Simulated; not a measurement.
# CaZrO3, PBE: a self-consistent calculation at fixed positions

Program: an electronic-structure code (development build), plane waves with its own PAW datasets. The cell matches entry 1542029 of the Crystallography Open Database, at 1.011 times its volume per atom.

## Input

Lengths are in Å, energies in eV and positions fractional. Keys for the starting density, mixing and convergence are left out.

```yaml
crystal:
  lattice:
    - [4.03515, 0.0, 0.0]
    - [0.0, 4.03515, 0.0]
    - [0.0, 0.0, 4.03515]
  atoms:
    - { symbol: Ca, position: [0.0, 0.0, 0.0] }
    - { symbol: Zr, position: [0.5, 0.5, 0.5] }
    - { symbol: O, position: [0.5, 0.5, 0.0] }
    - { symbol: O, position: [0.0, 0.5, 0.5] }
    - { symbol: O, position: [0.5, 0.0, 0.5] }
kpoints:
  mp_grid: { grid: [5, 5, 5], shift: [0.5, 0.5, 0.5] }
magnetization:
  spin_polarized: false
scf:
  occupations: { method: fermi_dirac }
  lower_state_search: "off"
hamiltonian:
  pseudopotentials: { kind: paw }
  xc: pbe
basis:
  ecutwfc: 420
```

## Result

- Free energy: -7710.9763 eV per cell, -1542.1953 eV per atom (its zero depends on the PAW datasets)
- Energy extrapolated to zero smearing: -7710.9763 eV per cell
- Valence electrons: 40
- k-points at the start of the run: 10
- Spin: not polarised

Electrons near each atom are the smooth valence density's integral over a sphere (radii in Å: Ca 1.40, Zr 1.40, O 0.95). The spheres may overlap, only waves up to 11 Å⁻¹ are summed, and the values aren't ionic charges.

| Atom | Electrons |
|---|---|
| Ca 1 | 8.28 |
| Zr 2 | 10.94 |
| O 3 | 5.78 |
| O 4 | 5.78 |
| O 5 | 5.78 |

Long-wave Fourier components of the smooth valence density, as its integral over the cell times exp(-iG·r), in electrons:

| h k l | d, Å | Re | Im |
|---|---|---|---|
| 0 0 1 | 4.035 | -6.17 | 0.00 |
| 0 1 0 | 4.035 | -6.17 | 0.00 |
| 1 0 0 | 4.035 | -6.17 | 0.00 |
| 0 1 1 | 2.853 | 6.50 | 0.00 |
| 0 1 -1 | 2.853 | 6.50 | 0.00 |
| 1 0 1 | 2.853 | 6.50 | 0.00 |
| 1 0 -1 | 2.853 | 6.50 | 0.00 |
| 1 1 0 | 2.853 | 6.50 | 0.00 |
| 1 -1 0 | 2.853 | 6.50 | 0.00 |
| 1 1 1 | 2.330 | 11.2 | 0.00 |
| 1 1 -1 | 2.330 | 11.2 | 0.00 |
| 1 -1 1 | 2.330 | 11.2 | 0.00 |
| 1 -1 -1 | 2.330 | 11.2 | 0.00 |
| 0 0 2 | 2.018 | 16.2 | 0.00 |

This state isn't known to be the ground state.
